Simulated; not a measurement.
# TlTi, r2SCAN: a self-consistent calculation at fixed positions

Program: an electronic-structure code (development build), plane waves with its own PAW datasets. The cell is a known structure type with other elements put in, at an estimated volume. It was generated, and needn't be a real material.

## Input

Lengths are in Å, energies in eV and positions fractional. Keys for the starting density, mixing and convergence are left out.

```yaml
crystal:
  lattice:
    - [0.0, 2.847452, 2.847452]
    - [2.847452, 0.0, 2.847452]
    - [2.847452, 2.847452, 0.0]
  atoms:
    - { symbol: Tl, position: [0.0, 0.0, 0.0] }
    - { symbol: Ti, position: [0.5, 0.5, 0.5] }
kpoints:
  mp_grid: { grid: [6, 6, 6], shift: [0.0, 0.0, 0.0] }
magnetization:
  spin_polarized: false
scf:
  occupations: { method: cold, width: 0.0519 }
  lower_state_search: "off"
hamiltonian:
  pseudopotentials: { kind: paw }
  xc: r2scan
basis:
  ecutwfc: 500
```

## Result

- Free energy: -13962.2064 eV per cell, -6981.1032 eV per atom (its zero depends on the PAW datasets)
- Energy extrapolated to zero smearing: -13962.2063 eV per cell
- Valence electrons: 25
- k-points at the start of the run: 16
- Spin: not polarised

Electrons near each atom are the smooth valence density's integral over a sphere (radii in Å: Tl 1.40, Ti 1.40). The spheres may overlap, only waves up to 11 Å⁻¹ are summed, and the values aren't ionic charges.

| Atom | Electrons |
|---|---|
| Tl 1 | 11.57 |
| Ti 2 | 10.62 |

Long-wave Fourier components of the smooth valence density, as its integral over the cell times exp(-iG·r), in electrons:

| h k l | d, Å | Re | Im |
|---|---|---|---|
| 0 0 1 | 3.288 | -0.11 | 0.00 |
| 0 1 0 | 3.288 | -0.11 | 0.00 |
| 1 0 0 | 3.288 | -0.11 | 0.00 |
| 1 1 1 | 3.288 | -0.11 | 0.00 |
| 0 1 1 | 2.848 | 13.4 | 0.00 |
| 1 0 1 | 2.848 | 13.4 | 0.00 |
| 1 1 0 | 2.848 | 13.4 | 0.00 |
| 0 1 -1 | 2.014 | 8.72 | 0.00 |
| 1 0 -1 | 2.014 | 8.72 | 0.00 |
| 1 1 2 | 2.014 | 8.72 | 0.00 |
| 1 2 1 | 2.014 | 8.72 | 0.00 |
| 1 -1 0 | 2.014 | 8.72 | 0.00 |
| 2 1 1 | 2.014 | 8.72 | 0.00 |
| 0 1 2 | 1.717 | -1.24 | 0.00 |

This state isn't known to be the ground state.
